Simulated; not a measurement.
# Li2Rh, LDA with spin-orbit coupling: a self-consistent calculation at fixed positions

Program: an electronic-structure code (development build), plane waves with its own PAW datasets. The cell is a known structure type with other elements put in, at an estimated volume. It was generated, and needn't be a real material.

## Input

Lengths are in Å, energies in eV and positions fractional. Keys for the starting density, mixing and convergence are left out.

```yaml
crystal:
  lattice:
    - [3.78271228, 0.0, 0.0]
    - [0.0, 3.78271228, 0.0]
    - [0.0, 0.0, 2.35097908]
  atoms:
    - { symbol: Li, position: [0.0, 0.5, 0.5] }
    - { symbol: Li, position: [0.5, 0.0, 0.5] }
    - { symbol: Rh, position: [0.0, 0.0, 0.0], spin: 1, spin_axis: [0.0, 0.0, 1.0] }
kpoints:
  mp_grid: { grid: [5, 5, 8], shift: [0.0, 0.0, 0.0] }
magnetization:
  noncollinear: true
  spin_orbit: true
scf:
  occupations: { method: fermi_dirac }
hamiltonian:
  pseudopotentials: { kind: paw_fr }
  xc: lda
basis:
  ecutwfc: 420
```

## Result

- Free energy: -6682.2361 eV per cell, -2227.4120 eV per atom (its zero depends on the PAW datasets)
- Energy extrapolated to zero smearing: -6682.2214 eV per cell
- Valence electrons: 23
- k-points at the start of the run: 30
- Spin: spinor wavefunctions, with every site's spin moment under 0.01 μB

Electrons near each atom are the smooth valence density's integral over a sphere (radii in Å: Li 1.40, Rh 1.40). The spheres may overlap, only waves up to 11 Å⁻¹ are summed, and the values aren't ionic charges.

| Atom | Electrons |
|---|---|
| Li 1 | 4.10 |
| Li 2 | 4.10 |
| Rh 3 | 16.88 |

Long-wave Fourier components of the smooth valence density, as its integral over the cell times exp(-iG·r), in electrons:

| h k l | d, Å | Re | Im |
|---|---|---|---|
| 0 1 0 | 3.783 | 12.6 | 0.00 |
| 1 0 0 | 3.783 | 12.6 | 0.00 |
| 1 1 0 | 2.675 | 6.07 | 0.00 |
| 1 -1 0 | 2.675 | 6.07 | 0.00 |
| 0 0 1 | 2.351 | 5.24 | 0.00 |
| 0 1 1 | 1.997 | 6.68 | 0.00 |
| 0 1 -1 | 1.997 | 6.68 | 0.00 |
| 1 0 1 | 1.997 | 6.68 | 0.00 |
| 1 0 -1 | 1.997 | 6.68 | 0.00 |
| 0 2 0 | 1.891 | 8.89 | 0.00 |
| 2 0 0 | 1.891 | 8.89 | 0.00 |
| 1 1 1 | 1.766 | 8.16 | 0.00 |
| 1 1 -1 | 1.766 | 8.16 | 0.00 |
| 1 -1 1 | 1.766 | 8.16 | 0.00 |

This state isn't known to be the ground state.
